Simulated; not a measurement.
# Mn2S2O4Cl6, r2SCAN: a self-consistent calculation at fixed positions

Program: an electronic-structure code (development build), plane waves with its own PAW datasets. The cell is a known structure type with other elements put in, at an estimated volume. It was generated, and needn't be a real material.

## Input

Lengths are in Å, energies in eV and positions fractional. Keys for the starting density, mixing and convergence are left out.

```yaml
crystal:
  lattice:
    - [6.12032373, 0.0, 0.0]
    - [-2.39717266, 6.86405915, 0.0]
    - [-2.21058625, -1.37199873, 7.27954565]
  atoms:
    - { symbol: Mn, position: [0.29391, 0.80173, 0.15625] }
    - { symbol: Mn, position: [0.70609, 0.19827, 0.84375] }
    - { symbol: S, position: [0.38633, 0.75372, 0.77283] }
    - { symbol: S, position: [0.61367, 0.24628, 0.22717] }
    - { symbol: O, position: [0.382, 0.7677, 0.9637] }
    - { symbol: O, position: [0.618, 0.2323, 0.0363] }
    - { symbol: O, position: [0.5814, 0.9379, 0.7692] }
    - { symbol: O, position: [0.4186, 0.0621, 0.2308] }
    - { symbol: Cl, position: [0.46215, 0.67201, 0.35508] }
    - { symbol: Cl, position: [0.53785, 0.32799, 0.64492] }
    - { symbol: Cl, position: [0.91884, 0.71687, 0.08914] }
    - { symbol: Cl, position: [0.08116, 0.28313, 0.91086] }
    - { symbol: Cl, position: [0.07711, 0.79712, 0.63785] }
    - { symbol: Cl, position: [0.92289, 0.20288, 0.36215] }
kpoints:
  mp_grid: { grid: [4, 3, 3], shift: [0.0, 0.0, 0.5] }
magnetization:
  spin_polarized: false
scf:
  occupations: { method: methfessel_paxton, width: 0.1123 }
  lower_state_search: "off"
hamiltonian:
  pseudopotentials: { kind: paw }
  xc: r2scan
basis:
  ecutwfc: 500
```

## Result

- Free energy: -18394.8290 eV per cell, -1313.9164 eV per atom (its zero depends on the PAW datasets)
- Energy extrapolated to zero smearing: -18394.8290 eV per cell
- Valence electrons: 108
- k-points at the start of the run: 19
- Spin: not polarised

Electrons near each atom are the smooth valence density's integral over a sphere (radii in Å: Mn 1.40, S 1.32, O 0.95, Cl 1.28). The spheres may overlap, only waves up to 11 Å⁻¹ are summed, and the values aren't ionic charges.

| Atom | Electrons |
|---|---|
| Mn 1 | 15.87 |
| Mn 2 | 15.87 |
| S 3 | 7.72 |
| S 4 | 7.72 |
| O 5 | 6.06 |
| O 6 | 6.06 |
| O 7 | 6.04 |
| O 8 | 6.04 |
| Cl 9 | 6.29 |
| Cl 10 | 6.29 |
| Cl 11 | 6.30 |
| Cl 12 | 6.30 |
| Cl 13 | 6.30 |
| Cl 14 | 6.30 |

Long-wave Fourier components of the smooth valence density, as its integral over the cell times exp(-iG·r), in electrons:

| h k l | d, Å | Re | Im |
|---|---|---|---|
| 0 0 1 | 7.279 | 24.1 | 0.00 |
| 0 1 0 | 6.745 | 15.8 | 0.00 |
| 0 1 -1 | 5.479 | -4.77 | 0.00 |
| 1 0 0 | 5.456 | -22.4 | 0.00 |
| 1 -1 0 | 5.298 | -42.4 | 0.00 |
| 1 0 -1 | 5.279 | 8.92 | 0.00 |
| 1 -1 -1 | 4.690 | -14.7 | 0.00 |
| 0 1 1 | 4.546 | 16.7 | 0.00 |
| 1 -1 1 | 3.967 | -25.5 | 0.00 |
| 1 0 1 | 3.805 | -19.0 | 0.00 |
| 1 1 -1 | 3.773 | 14.8 | 0.00 |
| 0 0 2 | 3.640 | -15.3 | 0.00 |
| 1 1 0 | 3.639 | 25.0 | 0.00 |
| 1 0 -2 | 3.630 | 28.4 | 0.00 |

This state isn't known to be the ground state.
